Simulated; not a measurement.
# B2Be4O6F2, r2SCAN: a self-consistent calculation at fixed positions

Program: an electronic-structure code (development build), plane waves with its own PAW datasets. The cell matches entry 4347898 of the Crystallography Open Database, at 0.997 times its volume per atom. It carries a charge of -1 e.

## Input

Lengths are in Å, energies in eV and positions fractional. Keys for the starting density, mixing and convergence are left out.

```yaml
crystal:
  lattice:
    - [4.437453, 0.0, 0.0]
    - [-2.218727, 3.842953, 0.0]
    - [-2.218727, 1.280984, 8.309033]
  atoms:
    - { symbol: B, position: [0.75, 0.25, 0.2501] }
    - { symbol: B, position: [0.25, 0.75, 0.7499] }
    - { symbol: Be, position: [0.43716, 0.56284, 0.31148] }
    - { symbol: Be, position: [0.06284, 0.93716, 0.18852] }
    - { symbol: Be, position: [0.56284, 0.43716, 0.68852] }
    - { symbol: Be, position: [0.93716, 0.06284, 0.81148] }
    - { symbol: O, position: [0.05878, 0.25, 0.2501] }
    - { symbol: O, position: [0.75, 0.55868, 0.2501] }
    - { symbol: O, position: [0.44132, 0.94122, 0.2501] }
    - { symbol: O, position: [0.94122, 0.75, 0.7499] }
    - { symbol: O, position: [0.25, 0.44132, 0.7499] }
    - { symbol: O, position: [0.55868, 0.05878, 0.7499] }
    - { symbol: F, position: [0.5, 0.5, 0.5] }
    - { symbol: F, position: [0.0, 0.0, 0.0] }
kpoints:
  mp_grid: { grid: [5, 5, 2], shift: [0.0, 0.0, 0.5] }
magnetization:
  spin_polarized: false
scf:
  occupations: { method: fermi_dirac }
  lower_state_search: "off"
hamiltonian:
  pseudopotentials: { kind: paw }
  xc: r2scan
total_charge: -1
basis:
  ecutwfc: 500
```

## Result

- Free energy: -5729.4847 eV per cell, -409.2489 eV per atom (its zero depends on the PAW datasets)
- Energy extrapolated to zero smearing: -5729.4460 eV per cell
- Valence electrons: 65
- k-points at the start of the run: 25
- Spin: not polarised

Electrons near each atom are the smooth valence density's integral over a sphere (radii in Å: B 1.15, Be 1.31, O 0.95, F 0.96). The spheres may overlap, only waves up to 11 Å⁻¹ are summed, and the values aren't ionic charges.

| Atom | Electrons |
|---|---|
| B 1 | 5.42 |
| B 2 | 5.42 |
| Be 3 | 4.90 |
| Be 4 | 4.89 |
| Be 5 | 4.90 |
| Be 6 | 4.89 |
| O 7 | 6.06 |
| O 8 | 6.06 |
| O 9 | 6.06 |
| O 10 | 6.06 |
| O 11 | 6.06 |
| O 12 | 6.06 |
| F 13 | 6.86 |
| F 14 | 6.86 |

Long-wave Fourier components of the smooth valence density, as the integral over the cell of the density times exp(-iG·r), in electrons:

| h k l | d, Å | Re | Im |
|---|---|---|---|
| 0 0 1 | 8.309 | -0.02 | 0.00 |
| 0 0 2 | 4.154 | -24.8 | 0.00 |
| 0 1 1 | 3.672 | 8.19 | 0.00 |
| 1 -1 0 | 3.672 | 8.19 | 0.00 |
| 1 0 -1 | 3.672 | 8.19 | 0.00 |
| 0 1 -1 | 3.271 | 16.6 | 0.00 |
| 1 -1 -2 | 3.271 | 16.5 | 0.00 |
| 1 0 1 | 3.271 | 16.6 | 0.00 |
| 0 0 3 | 2.770 | 0.05 | 0.00 |
| 0 1 3 | 2.420 | 12.4 | 0.00 |
| 1 -1 2 | 2.420 | 12.4 | 0.00 |
| 1 0 -3 | 2.420 | 12.4 | 0.00 |
| 1 -2 -1 | 2.219 | 0.45 | 0.00 |
| 1 1 0 | 2.219 | 0.45 | 0.00 |

This state isn't known to be the ground state.
